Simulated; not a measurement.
# SeO2Gd2, PBE: a self-consistent calculation at fixed positions

Program: an electronic-structure code (development build), plane waves with its own PAW datasets. The cell is strained, with displaced atoms. It was generated, and needn't be a real material.

## Input

Lengths are in Å, energies in eV and positions fractional. Keys for the starting density, mixing and convergence are left out.

```yaml
crystal:
  lattice:
    - [3.846209, 0.030935, -0.001961]
    - [-1.896314, 3.33707, -0.005675]
    - [-0.00347, -0.0136, 6.86611]
  atoms:
    - { symbol: Se, position: [0.013332, 0.997136, 0.998077] }
    - { symbol: O, position: [0.336175, 0.670843, 0.609674] }
    - { symbol: O, position: [0.650075, 0.325712, 0.385006] }
    - { symbol: Gd, position: [0.28217, 0.689015, 0.2876], spin: 7.0 }
    - { symbol: Gd, position: [0.66559, 0.316646, 0.712748], spin: -7.0 }
kpoints:
  mp_grid: { grid: [5, 5, 3], shift: [0.5, 0.5, 0.5] }
magnetization:
  spin_polarized: true
scf:
  occupations: { method: fermi_dirac, width: 0.0768 }
hamiltonian:
  pseudopotentials: { kind: paw }
  xc: pbe
basis:
  ecutwfc: 420
```

## Result

- Free energy: -25278.3801 eV per cell, -5055.6760 eV per atom (its zero depends on the PAW datasets)
- Energy extrapolated to zero smearing: -25278.3801 eV per cell
- Valence electrons: 64
- k-points at the start of the run: 38
- Spin: collinear
- Total spin moment of the cell: about 0.0 μB

Electrons near each atom are the smooth valence density's integral over a sphere (radii in Å: Se 1.40, O 0.95, Gd 1.40). The spheres may overlap, only waves up to 11 Å⁻¹ are summed, and the values aren't ionic charges. The spin moments are the program's own, from other spheres that don't overlap.

| Atom | Electrons | Spin moment, μB |
|---|---|---|
| Se 1 | 15.23 | 0.00 |
| O 2 | 5.71 | 0.01 |
| O 3 | 5.72 | -0.01 |
| Gd 4 | 15.87 | 6.75 |
| Gd 5 | 15.81 | -6.76 |

Long-wave Fourier components of the smooth valence density, as its integral over the cell times exp(-iG·r), in electrons:

| h k l | d, Å | Re | Im |
|---|---|---|---|
| 0 0 1 | 6.866 | -1.27 | 0.04 |
| 0 0 2 | 3.433 | -7.18 | 0.39 |
| 1 0 0 | 3.359 | -1.80 | -2.56 |
| 0 1 0 | 3.352 | -1.78 | 0.33 |
| 1 -1 0 | 3.313 | -9.13 | -4.28 |
| 1 0 -1 | 3.021 | 30.4 | 2.33 |
| 0 1 -1 | 3.017 | 2.70 | 0.30 |
| 1 0 1 | 3.014 | 2.75 | -3.08 |
| 0 1 1 | 3.008 | 29.6 | -0.11 |
| 1 -1 1 | 2.985 | 26.3 | 2.08 |
| 1 -1 -1 | 2.983 | 9.03 | -3.06 |
| 1 0 -2 | 2.404 | 13.1 | -1.22 |
| 0 1 -2 | 2.403 | 14.8 | -0.09 |
| 1 0 2 | 2.398 | 14.5 | 0.91 |

This state isn't known to be the ground state.
